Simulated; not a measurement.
# Ru2Si2Ce, PBE: a self-consistent calculation at fixed positions

Program: an electronic-structure code (development build), plane waves with its own PAW datasets. The cell is strained, with displaced atoms. It was generated, and needn't be a real material.

## Input

Lengths are in Å, energies in eV and positions fractional. Keys for the starting density, mixing and convergence are left out.

```yaml
crystal:
  lattice:
    - [-0.054872, 4.119155, -0.001816]
    - [4.087373, -0.054872, -0.056041]
    - [2.081826, 2.034267, -4.788286]
  atoms:
    - { symbol: Ru, position: [0.759265, 0.265274, 0.502496] }
    - { symbol: Ru, position: [0.269491, 0.726916, 0.502005] }
    - { symbol: Si, position: [0.383145, 0.363518, 0.256429] }
    - { symbol: Si, position: [0.641659, 0.610111, 0.732194] }
    - { symbol: Ce, position: [0.999853, 0.975856, 0.969937] }
kpoints:
  mp_grid: { grid: [5, 5, 4], shift: [0.0, 0.5, 0.0] }
magnetization:
  spin_polarized: false
scf:
  occupations: { method: fermi_dirac }
  lower_state_search: "off"
hamiltonian:
  pseudopotentials: { kind: paw }
  xc: pbe
basis:
  ecutwfc: 420
```

## Result

- Free energy: -19608.3635 eV per cell, -3921.6727 eV per atom (its zero depends on the PAW datasets)
- Energy extrapolated to zero smearing: -19608.2763 eV per cell
- Valence electrons: 52
- k-points at the start of the run: 51
- Spin: not polarised

Electrons near each atom are the smooth valence density's integral over a sphere (radii in Å: Ru 1.40, Si 1.40, Ce 1.40). The spheres may overlap, only waves up to 11 Å⁻¹ are summed, and the values aren't ionic charges.

| Atom | Electrons |
|---|---|
| Ru 1 | 15.66 |
| Ru 2 | 15.64 |
| Si 3 | 4.07 |
| Si 4 | 4.30 |
| Ce 5 | 9.42 |

Long-wave Fourier components of the smooth valence density, as its integral over the cell times exp(-iG·r), in electrons:

| h k l | d, Å | Re | Im |
|---|---|---|---|
| 0 0 1 | 4.758 | -18.6 | 1.87 |
| 0 1 1 | 3.792 | 6.53 | 1.90 |
| 1 0 1 | 3.781 | 4.51 | 1.25 |
| 1 0 0 | 3.777 | 3.11 | 0.29 |
| 0 1 0 | 3.717 | 0.86 | 0.68 |
| 1 -1 0 | 2.940 | -12.3 | 1.16 |
| 1 1 1 | 2.862 | -12.6 | 2.99 |
| 0 1 2 | 2.539 | 1.76 | 1.80 |
| 1 -1 -1 | 2.522 | 18.6 | -2.61 |
| 1 0 2 | 2.515 | 3.39 | 1.22 |
| 1 0 -1 | 2.511 | 4.53 | -0.72 |
| 1 -1 1 | 2.480 | 18.4 | -1.88 |
| 1 1 2 | 2.475 | 18.0 | 0.00 |
| 0 1 -1 | 2.473 | 5.69 | 0.02 |

This state isn't known to be the ground state.
